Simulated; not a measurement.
# SmAgGa3, a composed functional +U: a self-consistent calculation at fixed positions

Program: an electronic-structure code (development build), plane waves with its own PAW datasets. The cell is a known structure type with other elements put in, at an estimated volume. It was generated, and needn't be a real material.

## Input

Lengths are in Å, energies in eV and positions fractional. Keys for the starting density, mixing and convergence are left out.

```yaml
crystal:
  lattice:
    - [0.0, 4.220086, 0.0]
    - [4.220086, 0.0, 0.0]
    - [2.110043, 2.110043, -5.375185]
  atoms:
    - { symbol: Sm, position: [0.1483, 0.1483, 0.7034] }
    - { symbol: Ag, position: [0.52047, 0.52047, 0.95906] }
    - { symbol: Ga, position: [0.89813, 0.39813, 0.20374] }
    - { symbol: Ga, position: [0.39813, 0.89813, 0.20374] }
    - { symbol: Ga, position: [0.74362, 0.74362, 0.51276] }
kpoints:
  mp_grid: { grid: [5, 5, 4], shift: [0.0, 0.0, 0.0] }
magnetization:
  spin_polarized: false
scf:
  occupations: { method: fermi_dirac, width: 0.0158 }
hamiltonian:
  pseudopotentials: { kind: paw }
  xc: { exchange: rpw86, correlation: lyp }
  hubbard:
    projectors: all-electron-ortho-atomic
    sites: [{ species: Sm, l: f, u: 3.76, j: 0.81 }]
basis:
  ecutwfc: 420
```

## Result

- Free energy: -27370.2159 eV per cell, -5474.0432 eV per atom (its zero depends on the PAW datasets)
- Energy extrapolated to zero smearing: -27370.2143 eV per cell
- Valence electrons: 74
- k-points at the start of the run: 33
- Spin: not polarised

Electrons near each atom are the smooth valence density's integral over a sphere (radii in Å: Sm 1.40, Ag 1.40, Ga 1.40). The spheres may overlap, only waves up to 11 Å⁻¹ are summed, and the values aren't ionic charges.

| Atom | Electrons |
|---|---|
| Sm 1 | 13.81 |
| Ag 2 | 18.52 |
| Ga 3 | 12.24 |
| Ga 4 | 12.24 |
| Ga 5 | 12.36 |

Eigenvalues of the Hubbard occupation matrices (for one spin):

- Sm 1 4f: 0.00 0.00 0.00 0.01 0.95 0.96 0.98

Long-wave Fourier components of the smooth valence density, as its integral over the cell times exp(-iG·r), in electrons:

| h k l | d, Å | Re | Im |
|---|---|---|---|
| 0 0 1 | 5.375 | 7.44 | -4.44 |
| 0 1 0 | 3.928 | -8.65 | 3.56 |
| 0 1 1 | 3.928 | -8.65 | -3.56 |
| 1 0 0 | 3.928 | -8.65 | 3.56 |
| 1 0 1 | 3.928 | -8.65 | -3.56 |
| 1 1 1 | 2.984 | 12.1 | 0.00 |
| 1 -1 0 | 2.984 | 12.1 | 0.00 |
| 0 1 2 | 2.732 | -17.3 | 6.89 |
| 0 1 -1 | 2.732 | -17.3 | -6.90 |
| 1 0 2 | 2.732 | -17.3 | 6.89 |
| 1 0 -1 | 2.732 | -17.3 | -6.90 |
| 0 0 2 | 2.688 | -2.25 | -9.34 |
| 1 1 0 | 2.609 | -4.49 | -26.9 |
| 1 1 2 | 2.609 | -4.49 | 26.8 |

This state isn't known to be the ground state.
